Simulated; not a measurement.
# SrGe2Au2, PBE: a self-consistent calculation at fixed positions

Program: an electronic-structure code (development build), plane waves with its own PAW datasets. The cell is strained, with displaced atoms. It was generated, and needn't be a real material.

## Input

Lengths are in Å, energies in eV and positions fractional. Keys for the starting density, mixing and convergence are left out.

```yaml
crystal:
  lattice:
    - [-0.002008, 4.426883, -0.000414]
    - [4.425174, -0.002008, 0.000415]
    - [2.211107, 2.212913, -5.074581]
  atoms:
    - { symbol: Sr, position: [0.986218, 0.990726, 0.993867] }
    - { symbol: Ge, position: [0.383071, 0.389997, 0.244521] }
    - { symbol: Ge, position: [0.618397, 0.616676, 0.784216] }
    - { symbol: Au, position: [0.768304, 0.266346, 0.5128] }
    - { symbol: Au, position: [0.263595, 0.754132, 0.495278] }
kpoints:
  mp_grid: { grid: [5, 5, 4], shift: [0.5, 0.5, 0.5] }
magnetization:
  spin_polarized: false
scf:
  occupations: { method: methfessel_paxton, width: 0.0212 }
  lower_state_search: "off"
hamiltonian:
  pseudopotentials: { kind: paw }
  xc: pbe
basis:
  ecutwfc: 420
```

## Result

- Free energy: -38434.8516 eV per cell, -7686.9703 eV per atom (its zero depends on the PAW datasets)
- Energy extrapolated to zero smearing: -38434.8516 eV per cell
- Valence electrons: 76
- k-points at the start of the run: 50
- Spin: not polarised

Electrons near each atom are the smooth valence density's integral over a sphere (radii in Å: Sr 1.40, Ge 1.40, Au 1.40). The spheres may overlap, only waves up to 11 Å⁻¹ are summed, and the values aren't ionic charges.

| Atom | Electrons |
|---|---|
| Sr 1 | 8.10 |
| Ge 2 | 13.25 |
| Ge 3 | 13.17 |
| Au 4 | 18.00 |
| Au 5 | 17.99 |

Long-wave Fourier components of the smooth valence density, as its integral over the cell times exp(-iG·r), in electrons:

| h k l | d, Å | Re | Im |
|---|---|---|---|
| 0 0 1 | 5.075 | -21.4 | 0.82 |
| 1 0 1 | 4.058 | -12.8 | 2.65 |
| 1 0 0 | 4.057 | -9.89 | 0.59 |
| 0 1 0 | 4.057 | -11.8 | 0.80 |
| 0 1 1 | 4.056 | -7.63 | 2.21 |
| 1 -1 0 | 3.131 | 0.34 | 1.34 |
| 1 1 1 | 3.128 | 0.69 | 3.17 |
| 1 0 2 | 2.688 | 16.3 | -1.57 |
| 0 1 -1 | 2.688 | 13.6 | 0.78 |
| 1 0 -1 | 2.688 | 15.2 | 1.01 |
| 0 1 2 | 2.687 | 10.9 | -1.16 |
| 1 -1 1 | 2.665 | 27.4 | -1.22 |
| 1 -1 -1 | 2.664 | 26.5 | -0.08 |
| 1 1 0 | 2.663 | 26.6 | -2.91 |

This state isn't known to be the ground state.
